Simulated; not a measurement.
# SLa, revPBE0: a self-consistent calculation at fixed positions

Program: an electronic-structure code (development build), plane waves with its own PAW datasets. The cell is a known structure type with other elements put in, then strained and with its atoms displaced. It was generated, and needn't be a real material.

## Input

Lengths are in Å, energies in eV and positions fractional. Keys for the starting density, mixing and convergence are left out.

```yaml
crystal:
  lattice:
    - [-0.00224, 2.971613, 2.960455]
    - [2.971796, 0.012976, 2.945239]
    - [2.990101, 2.974702, -0.005329]
  atoms:
    - { symbol: S, position: [0.501083, 0.495142, 0.500344] }
    - { symbol: La, position: [0.001828, 0.011819, 0.997103] }
kpoints:
  mp_grid: { grid: [3, 3, 3], shift: [0, 0, 0] }
magnetization:
  spin_polarized: false
scf:
  occupations: { method: fermi_dirac, width: 0.0106 }
hamiltonian:
  pseudopotentials: { kind: paw }
  xc: revpbe0
basis:
  ecutwfc: 420
```

## Result

The hybrid ran on the mesh above. Its free energy and density were then corrected to a 5×5×5 mesh, by adding the change that a revPBE run showed between the two meshes.

- Free energy: -7167.7240 eV per cell, -3583.8620 eV per atom (its zero depends on the PAW datasets)
- Valence electrons: 17
- k-points at the start of the run: 14
- Spin: not polarised

Electrons near each atom are the smooth valence density's integral over a sphere (radii in Å: S 1.32, La 1.40). The spheres may overlap, only waves up to 11 Å⁻¹ are summed, and the values aren't ionic charges.

| Atom | Electrons |
|---|---|
| S 1 | 5.43 |
| La 2 | 8.16 |

Long-wave Fourier components of the smooth valence density, as its integral over the cell times exp(-iG·r), in electrons:

| h k l | d, Å | Re | Im |
|---|---|---|---|
| 0 0 1 | 3.437 | 1.59 | 0.10 |
| 1 0 0 | 3.433 | 1.60 | -0.03 |
| 1 1 1 | 3.429 | 1.58 | -0.40 |
| 0 1 0 | 3.409 | 1.58 | -0.46 |
| 0 1 1 | 2.982 | 6.54 | -0.14 |
| 1 0 1 | 2.967 | 6.48 | 0.00 |
| 1 1 0 | 2.955 | 6.40 | -0.27 |
| 1 1 2 | 2.109 | 2.69 | -0.06 |
| 1 0 -1 | 2.107 | 2.69 | -0.05 |
| 1 -1 0 | 2.098 | 2.65 | 0.06 |
| 2 1 1 | 2.097 | 2.64 | -0.11 |
| 1 2 1 | 2.092 | 2.60 | -0.18 |
| 0 1 -1 | 2.090 | 2.60 | -0.12 |
| 0 1 2 | 1.801 | 0.51 | -0.04 |

This state isn't known to be the ground state.
